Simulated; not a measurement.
# Ta4Ga10, a composed functional: a self-consistent calculation at fixed positions

Program: an electronic-structure code (development build), plane waves with its own PAW datasets. The cell is a known structure type with other elements put in, at an estimated volume, with no exact symmetry. It was generated, and needn't be a real material.

## Input

Lengths are in Å, energies in eV and positions fractional. Keys for the starting density, mixing and convergence are left out.

```yaml
crystal:
  lattice:
    - [9.0476509, 0.02757577, -0.08522476]
    - [0.02757577, 9.06142099, -0.21921955]
    - [-0.02559223, -0.06582922, 2.75649562]
  atoms:
    - { symbol: Ta, position: [0.312591, 0.830108, 0.534133] }
    - { symbol: Ta, position: [0.190214, 0.316134, 0.516242] }
    - { symbol: Ta, position: [0.671756, 0.186151, 0.528396] }
    - { symbol: Ta, position: [0.825903, 0.691509, 0.516795] }
    - { symbol: Ga, position: [0.295589, 0.56863, 0.010978] }
    - { symbol: Ga, position: [0.433041, 0.298501, 0.990754] }
    - { symbol: Ga, position: [0.69552, 0.447211, 0.029381] }
    - { symbol: Ga, position: [0.547951, 0.713989, 0.976311] }
    - { symbol: Ga, position: [0.801206, 0.942868, 0.002177] }
    - { symbol: Ga, position: [0.940534, 0.210986, 0.003959] }
    - { symbol: Ga, position: [0.208923, 0.06743, 0.010906] }
    - { symbol: Ga, position: [0.048068, 0.800168, 0.016288] }
    - { symbol: Ga, position: [0.491885, 0.995095, 0.009359] }
    - { symbol: Ga, position: [0.025867, 0.500078, 0.039971] }
kpoints:
  mp_grid: { grid: [2, 2, 6], shift: [0.5, 0.0, 0.5] }
magnetization:
  spin_polarized: false
scf:
  occupations: { method: fermi_dirac }
  lower_state_search: "off"
hamiltonian:
  pseudopotentials: { kind: paw }
  xc: { exchange: rpw86, correlation: pbe }
basis:
  ecutwfc: 420
```

## Result

- Free energy: -78151.5912 eV per cell, -5582.2565 eV per atom (its zero depends on the PAW datasets)
- Energy extrapolated to zero smearing: -78151.5081 eV per cell
- Valence electrons: 182
- k-points at the start of the run: 12
- Spin: not polarised

Electrons near each atom are the smooth valence density's integral over a sphere (radii in Å: Ta 1.40, Ga 1.40). The spheres may overlap, only waves up to 11 Å⁻¹ are summed, and the values aren't ionic charges.

| Atom | Electrons |
|---|---|
| Ta 1 | 11.52 |
| Ta 2 | 11.59 |
| Ta 3 | 11.35 |
| Ta 4 | 11.42 |
| Ga 5 | 12.33 |
| Ga 6 | 12.40 |
| Ga 7 | 12.20 |
| Ga 8 | 12.31 |
| Ga 9 | 12.31 |
| Ga 10 | 12.22 |
| Ga 11 | 12.41 |
| Ga 12 | 12.41 |
| Ga 13 | 12.49 |
| Ga 14 | 12.39 |

Long-wave Fourier components of the smooth valence density, as its integral over the cell times exp(-iG·r), in electrons:

| h k l | d, Å | Re | Im |
|---|---|---|---|
| 0 1 0 | 9.053 | 1.59 | 0.49 |
| 1 0 0 | 9.046 | -0.86 | -4.63 |
| 1 1 0 | 6.417 | -7.46 | 2.36 |
| 1 -1 0 | 6.382 | -4.63 | 0.20 |
| 0 2 0 | 4.527 | -9.41 | 2.76 |
| 2 0 0 | 4.523 | -5.80 | 1.07 |
| 1 2 0 | 4.057 | 2.50 | -2.05 |
| 2 1 0 | 4.055 | -7.49 | 8.35 |
| 1 -2 0 | 4.040 | -4.22 | -1.29 |
| 2 -1 0 | 4.038 | 7.47 | 2.76 |
| 2 2 0 | 3.208 | -17.2 | -1.90 |
| 2 -2 0 | 3.191 | -15.3 | -6.41 |
| 0 3 0 | 3.018 | -1.66 | 2.31 |
| 3 0 0 | 3.015 | 1.21 | 0.25 |

This state isn't known to be the ground state.
